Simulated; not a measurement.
# Zn8Sb8, r2SCAN: a self-consistent calculation at fixed positions

Program: an electronic-structure code (development build), plane waves with its own PAW datasets. The cell is a crystal's, with a point defect. It was generated, and needn't be a real material.

## Input

Lengths are in Å, energies in eV and positions fractional. Keys for the starting density, mixing and convergence are left out.

```yaml
crystal:
  lattice:
    - [6.345822, -0.049863, 0.131094]
    - [-0.062076, 7.646637, 0.031173]
    - [0.171088, 0.032679, 7.967321]
  atoms:
    - { symbol: Zn, position: [0.425784, 0.101958, 0.877883] }
    - { symbol: Sb, position: [0.028942, 0.88702, 0.412282] }
    - { symbol: Zn, position: [0.925346, 0.402514, 0.128074] }
    - { symbol: Zn, position: [0.625025, 0.599029, 0.617367] }
    - { symbol: Zn, position: [0.583073, 0.936545, 0.122114] }
    - { symbol: Zn, position: [0.960173, 0.062098, 0.613564] }
    - { symbol: Zn, position: [0.991152, 0.563311, 0.896154] }
    - { symbol: Zn, position: [0.433228, 0.388894, 0.389985] }
    - { symbol: Sb, position: [0.145543, 0.088726, 0.095745] }
    - { symbol: Zn, position: [0.328716, 0.933612, 0.59106] }
    - { symbol: Sb, position: [0.620237, 0.425946, 0.880371] }
    - { symbol: Sb, position: [0.828441, 0.598761, 0.41795] }
    - { symbol: Sb, position: [0.871768, 0.004806, 0.911934] }
    - { symbol: Sb, position: [0.604877, 0.017981, 0.384428] }
    - { symbol: Sb, position: [0.304244, 0.591764, 0.129165] }
    - { symbol: Sb, position: [0.168597, 0.440257, 0.615994] }
kpoints:
  mp_grid: { grid: [3, 3, 3], shift: [0.0, 0.0, 0.0] }
magnetization:
  spin_polarized: false
scf:
  occupations: { method: fermi_dirac }
  lower_state_search: "off"
hamiltonian:
  pseudopotentials: { kind: paw }
  xc: r2scan
basis:
  ecutwfc: 500
```

## Result

- Free energy: -78587.2361 eV per cell, -4911.7023 eV per atom (its zero depends on the PAW datasets)
- Energy extrapolated to zero smearing: -78587.1486 eV per cell
- Valence electrons: 216
- k-points at the start of the run: 14
- Spin: not polarised

Electrons near each atom are the smooth valence density's integral over a sphere (radii in Å: Zn 1.40, Sb 1.40). The spheres may overlap, only waves up to 11 Å⁻¹ are summed, and the values aren't ionic charges.

| Atom | Electrons |
|---|---|
| Zn 1 | 11.32 |
| Sb 2 | 13.59 |
| Zn 3 | 11.28 |
| Zn 4 | 11.91 |
| Zn 5 | 11.62 |
| Zn 6 | 11.70 |
| Zn 7 | 11.34 |
| Zn 8 | 11.20 |
| Sb 9 | 13.38 |
| Zn 10 | 11.42 |
| Sb 11 | 13.20 |
| Sb 12 | 13.67 |
| Sb 13 | 13.45 |
| Sb 14 | 13.40 |
| Sb 15 | 13.04 |
| Sb 16 | 13.16 |

Long-wave Fourier components of the smooth valence density, as its integral over the cell times exp(-iG·r), in electrons:

| h k l | d, Å | Re | Im |
|---|---|---|---|
| 0 0 1 | 7.962 | -3.64 | -2.38 |
| 0 1 0 | 7.646 | 4.41 | -0.89 |
| 1 0 0 | 6.341 | 7.24 | 3.81 |
| 0 1 1 | 5.539 | 7.98 | -21.2 |
| 0 1 -1 | 5.491 | -6.75 | -11.4 |
| 1 0 1 | 5.065 | 0.00 | 3.17 |
| 1 -1 0 | 4.920 | 7.54 | -6.68 |
| 1 0 -1 | 4.861 | 4.74 | -2.51 |
| 1 1 0 | 4.842 | -6.88 | 1.73 |
| 1 -1 1 | 4.237 | -8.95 | 16.5 |
| 1 1 1 | 4.208 | 6.32 | 2.50 |
| 1 -1 -1 | 4.136 | -26.8 | 1.17 |
| 1 1 -1 | 4.070 | -8.71 | -9.06 |
| 0 0 2 | 3.981 | 32.7 | -0.15 |

This state isn't known to be the ground state.
